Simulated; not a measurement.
# PaO2, r2SCAN with spin-orbit coupling: a self-consistent calculation at fixed positions

Program: an electronic-structure code (development build), plane waves with its own PAW datasets. The cell matches entry 1539308 of the Crystallography Open Database, at 1.046 times its volume per atom.

## Input

Lengths are in Å, energies in eV and positions fractional. Keys for the starting density, mixing and convergence are left out.

```yaml
crystal:
  lattice:
    - [0.0, 2.800857, 2.800857]
    - [2.800857, 0.0, 2.800857]
    - [2.800857, 2.800857, 0.0]
  atoms:
    - { symbol: Pa, position: [0.0, 0.0, 0.0] }
    - { symbol: O, position: [0.25, 0.25, 0.25] }
    - { symbol: O, position: [0.75, 0.75, 0.75] }
kpoints:
  mp_grid: { grid: [6, 6, 6], shift: [0.0, 0.0, 0.0] }
magnetization:
  noncollinear: true
  spin_orbit: true
scf:
  occupations: { method: fermi_dirac, width: 0.1364 }
hamiltonian:
  pseudopotentials: { kind: paw_fr }
  xc: r2scan
basis:
  ecutwfc: 500
```

## Result

- Free energy: -14770.5279 eV per cell, -4923.5093 eV per atom (its zero depends on the PAW datasets)
- Energy extrapolated to zero smearing: -14770.4347 eV per cell
- Valence electrons: 25
- k-points at the start of the run: 16
- Spin: spinor wavefunctions, with every site's spin moment under 0.01 μB

Electrons near each atom are the smooth valence density's integral over a sphere (radii in Å: Pa 1.40, O 0.95). The spheres may overlap, only waves up to 11 Å⁻¹ are summed, and the values aren't ionic charges.

| Atom | Electrons |
|---|---|
| Pa 1 | 9.60 |
| O 2 | 5.74 |
| O 3 | 5.74 |

Long-wave Fourier components of the smooth valence density, as its integral over the cell times exp(-iG·r), in electrons:

| h k l | d, Å | Re | Im |
|---|---|---|---|
| 0 0 1 | 3.234 | 5.36 | 0.00 |
| 0 1 0 | 3.234 | 5.36 | 0.00 |
| 1 0 0 | 3.234 | 5.36 | 0.00 |
| 1 1 1 | 3.234 | 5.36 | 0.00 |
| 0 1 1 | 2.801 | -4.51 | 0.00 |
| 1 0 1 | 2.801 | -4.51 | 0.00 |
| 1 1 0 | 2.801 | -4.51 | 0.00 |
| 0 1 -1 | 1.980 | 7.68 | 0.00 |
| 1 0 -1 | 1.980 | 7.68 | 0.00 |
| 1 1 2 | 1.980 | 7.68 | 0.00 |
| 1 2 1 | 1.980 | 7.68 | 0.00 |
| 1 -1 0 | 1.980 | 7.68 | 0.00 |
| 2 1 1 | 1.980 | 7.68 | 0.00 |
| 0 1 2 | 1.689 | 0.78 | 0.00 |

This state isn't known to be the ground state.
